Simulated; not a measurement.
# H6Cr3, r2SCAN: a self-consistent calculation at fixed positions

Program: an electronic-structure code (development build), plane waves with its own PAW datasets. The cell is a slab in vacuum. It was generated, and needn't be a real material.

## Input

Lengths are in Å, energies in eV and positions fractional. Keys for the starting density, mixing and convergence are left out.

```yaml
crystal:
  lattice:
    - [2.600109, 0.0, 0.0]
    - [1.367321, 2.30526, 0.0]
    - [0.0, 0.0, 22.57312953]
  atoms:
    - { symbol: H, position: [0.55915, 0.49291, 0.43360878] }
    - { symbol: H, position: [0.815393, 0.703194, 0.52943174] }
    - { symbol: H, position: [0.268203, 0.047817, 0.6234461] }
    - { symbol: H, position: [0.881098, 0.834845, 0.3765539] }
    - { symbol: H, position: [0.209177, 0.084324, 0.48173065] }
    - { symbol: H, position: [0.479468, 0.487492, 0.56834009] }
    - { symbol: Cr, position: [0.229526, 0.159978, 0.40856179] }
    - { symbol: Cr, position: [0.542058, 0.412519, 0.5025405] }
    - { symbol: Cr, position: [0.896164, 0.734387, 0.59429603] }
kpoints:
  mp_grid: { grid: [8, 8, 1], shift: [0.0, 0.5, 0.0] }
magnetization:
  spin_polarized: false
scf:
  occupations: { method: cold, width: 0.0298 }
  lower_state_search: "off"
hamiltonian:
  pseudopotentials: { kind: paw }
  xc: r2scan
efield:
  axis: 3
  dipole_correction: true
basis:
  ecutwfc: 500
```

## Result

- Free energy: -10238.5705 eV per cell, -1137.6189 eV per atom (its zero depends on the PAW datasets)
- Energy extrapolated to zero smearing: -10238.5705 eV per cell
- Valence electrons: 48
- k-points at the start of the run: 32
- Spin: not polarised

Electrons near each atom are the smooth valence density's integral over a sphere (radii in Å: H 0.66, Cr 1.40). The spheres may overlap, only waves up to 11 Å⁻¹ are summed, and the values aren't ionic charges.

| Atom | Electrons |
|---|---|
| H 1 | 0.95 |
| H 2 | 1.01 |
| H 3 | 0.83 |
| H 4 | 0.81 |
| H 5 | 0.95 |
| H 6 | 1.01 |
| Cr 7 | 14.66 |
| Cr 8 | 15.50 |
| Cr 9 | 14.93 |

Long-wave Fourier components of the smooth valence density, as the integral over the cell of the density times exp(-iG·r), in electrons:

| h k l | d, Å | Re | Im |
|---|---|---|---|
| 0 0 1 | 22.573 | -42.2 | 0.51 |
| 0 0 2 | 11.287 | 27.3 | -0.77 |
| 0 0 3 | 7.524 | -9.31 | 0.69 |
| 0 0 4 | 5.643 | -5.22 | -0.38 |
| 0 0 5 | 4.515 | 11.9 | 0.11 |
| 0 0 6 | 3.762 | -9.84 | -0.10 |
| 0 0 7 | 3.225 | 1.66 | 0.48 |
| 0 0 8 | 2.822 | 8.55 | -1.16 |
| 0 0 9 | 2.508 | -16.8 | 1.89 |
| 0 1 0 | 2.305 | -3.23 | -2.37 |
| 0 1 1 | 2.293 | -3.38 | 0.07 |
| 0 1 -1 | 2.293 | 11.1 | 5.32 |
| 1 1 0 | 2.293 | -3.59 | 2.35 |
| 1 1 1 | 2.281 | -3.36 | -1.94 |

This state isn't known to be the ground state. Spin polarisation was switched off, and a magnetic state may lie much lower.
